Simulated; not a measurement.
# SNH3, r2SCAN: a self-consistent calculation at fixed positions

Program: an electronic-structure code (development build), plane waves with its own PAW datasets. The system is an isolated atom, molecule or cluster in a periodic box.

## Input

Lengths are in Å, energies in eV and positions fractional. Keys for the starting density, mixing and convergence are left out.

```yaml
crystal:
  lattice:
    - [10.432763, 0.0, 0.0]
    - [0.0, 9.286471, 0.0]
    - [0.0, 0.0, 8.712076]
  atoms:
    - { symbol: S, position: [0.584354081, 0.560816578, 0.475016431] }
    - { symbol: "N", position: [0.428959348, 0.550268382, 0.535012081] }
    - { symbol: H, position: [0.622532691, 0.424060644, 0.523261065] }
    - { symbol: H, position: [0.404524414, 0.438049034, 0.547980639] }
    - { symbol: H, position: [0.377467309, 0.575939356, 0.452019361] }
kpoints:
  mp_grid: { grid: [1, 1, 1], shift: [0.0, 0.0, 0.0] }
magnetization:
  spin_polarized: false
scf:
  occupations: { method: fermi_dirac, width: 0.0187 }
  lower_state_search: "off"
hamiltonian:
  pseudopotentials: { kind: paw }
  xc: r2scan
basis:
  ecutwfc: 500
```

## Result

- Free energy: -1337.8142 eV per cell, -267.5628 eV per atom (its zero depends on the PAW datasets)
- Energy extrapolated to zero smearing: -1337.8142 eV per cell
- Valence electrons: 14
- k-points at the start of the run: 1
- Spin: not polarised

Electrons near each atom are the smooth valence density's integral over a sphere (radii in Å: S 1.32, N 1.02, H 0.66). The spheres may overlap, only waves up to 11 Å⁻¹ are summed, and the values aren't ionic charges.

| Atom | Electrons |
|---|---|
| S 1 | 5.76 |
| N 2 | 5.44 |
| H 3 | 0.72 |
| H 4 | 0.86 |
| H 5 | 1.15 |

Long-wave Fourier components of the smooth valence density, as its integral over the cell times exp(-iG·r), in electrons:

| h k l | d, Å | Re | Im |
|---|---|---|---|
| 1 0 0 | 10.433 | -11.4 | 0.31 |
| 0 1 0 | 9.287 | -12.2 | 3.38 |
| 0 0 1 | 8.712 | -12.6 | 0.42 |
| 1 1 0 | 6.936 | 9.97 | -2.89 |
| 1 -1 0 | 6.936 | 9.97 | 2.70 |
| 1 0 1 | 6.687 | 11.1 | -0.56 |
| 1 0 -1 | 6.687 | 9.46 | 0.20 |
| 0 1 1 | 6.354 | 11.1 | -3.41 |
| 0 1 -1 | 6.354 | 10.9 | -2.61 |
| 1 1 1 | 5.427 | -9.81 | 3.08 |
| 1 1 -1 | 5.427 | -8.30 | 1.92 |
| 1 -1 1 | 5.427 | -9.64 | -2.34 |
| 1 -1 -1 | 5.427 | -8.29 | -2.65 |
| 2 0 0 | 5.216 | 5.36 | 0.11 |

This state isn't known to be the ground state.
